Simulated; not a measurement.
# Co4P4, a composed functional: a self-consistent calculation at fixed positions

Program: an electronic-structure code (development build), plane waves with its own PAW datasets. The cell is a known structure type with other elements put in, at an estimated volume. It was generated, and needn't be a real material.

## Input

Lengths are in Å, energies in eV and positions fractional. Keys for the starting density, mixing and convergence are left out.

```yaml
crystal:
  lattice:
    - [5.624782, 0.0, 0.0]
    - [0.0, 5.071792, 0.0]
    - [0.0, 0.0, 3.314107]
  atoms:
    - { symbol: Co, position: [0.25, 0.0, 0.25] }
    - { symbol: Co, position: [0.75, 0.0, 0.75] }
    - { symbol: Co, position: [0.75, 0.5, 0.75] }
    - { symbol: Co, position: [0.25, 0.5, 0.25] }
    - { symbol: P, position: [0.6, 0.25, 0.25] }
    - { symbol: P, position: [0.4, 0.75, 0.75] }
    - { symbol: P, position: [0.1, 0.25, 0.75] }
    - { symbol: P, position: [0.9, 0.75, 0.25] }
kpoints:
  mp_grid: { grid: [3, 4, 5], shift: [0.5, 0.0, 0.0] }
magnetization:
  spin_polarized: false
scf:
  occupations: { method: fermi_dirac }
  lower_state_search: "off"
hamiltonian:
  pseudopotentials: { kind: paw }
  xc: { exchange: { rpbe: 0.18, pbe: 0.82 }, correlation: lyp }
basis:
  ecutwfc: 420
```

## Result

- Free energy: -23540.7222 eV per cell, -2942.5903 eV per atom (its zero depends on the PAW datasets)
- Energy extrapolated to zero smearing: -23540.6295 eV per cell
- Valence electrons: 88
- k-points at the start of the run: 18
- Spin: not polarised

Electrons near each atom are the smooth valence density's integral over a sphere (radii in Å: Co 1.39, P 1.39). The spheres may overlap, only waves up to 11 Å⁻¹ are summed, and the values aren't ionic charges.

| Atom | Electrons |
|---|---|
| Co 1 | 17.56 |
| Co 2 | 17.56 |
| Co 3 | 17.56 |
| Co 4 | 17.56 |
| P 5 | 5.04 |
| P 6 | 5.04 |
| P 7 | 5.04 |
| P 8 | 5.04 |

Long-wave Fourier components of the smooth valence density, as its integral over the cell times exp(-iG·r), in electrons:

| h k l | d, Å | Re | Im |
|---|---|---|---|
| 1 0 1 | 2.855 | -45.6 | 0.00 |
| 1 0 -1 | 2.855 | 45.6 | 0.00 |
| 2 0 0 | 2.812 | -47.0 | 0.00 |
| 0 2 0 | 2.536 | 41.5 | 0.00 |
| 1 1 1 | 2.488 | 3.43 | 0.00 |
| 1 1 -1 | 2.488 | -3.43 | 0.00 |
| 1 -1 1 | 2.488 | -3.43 | 0.00 |
| 1 -1 -1 | 2.488 | 3.43 | 0.00 |
| 2 1 0 | 2.460 | -3.93 | 0.00 |
| 2 -1 0 | 2.460 | 3.93 | 0.00 |
| 1 2 1 | 1.896 | -36.9 | 0.00 |
| 1 2 -1 | 1.896 | 36.9 | 0.00 |
| 1 -2 1 | 1.896 | -36.9 | 0.00 |
| 1 -2 -1 | 1.896 | 36.9 | 0.00 |

This state isn't known to be the ground state.
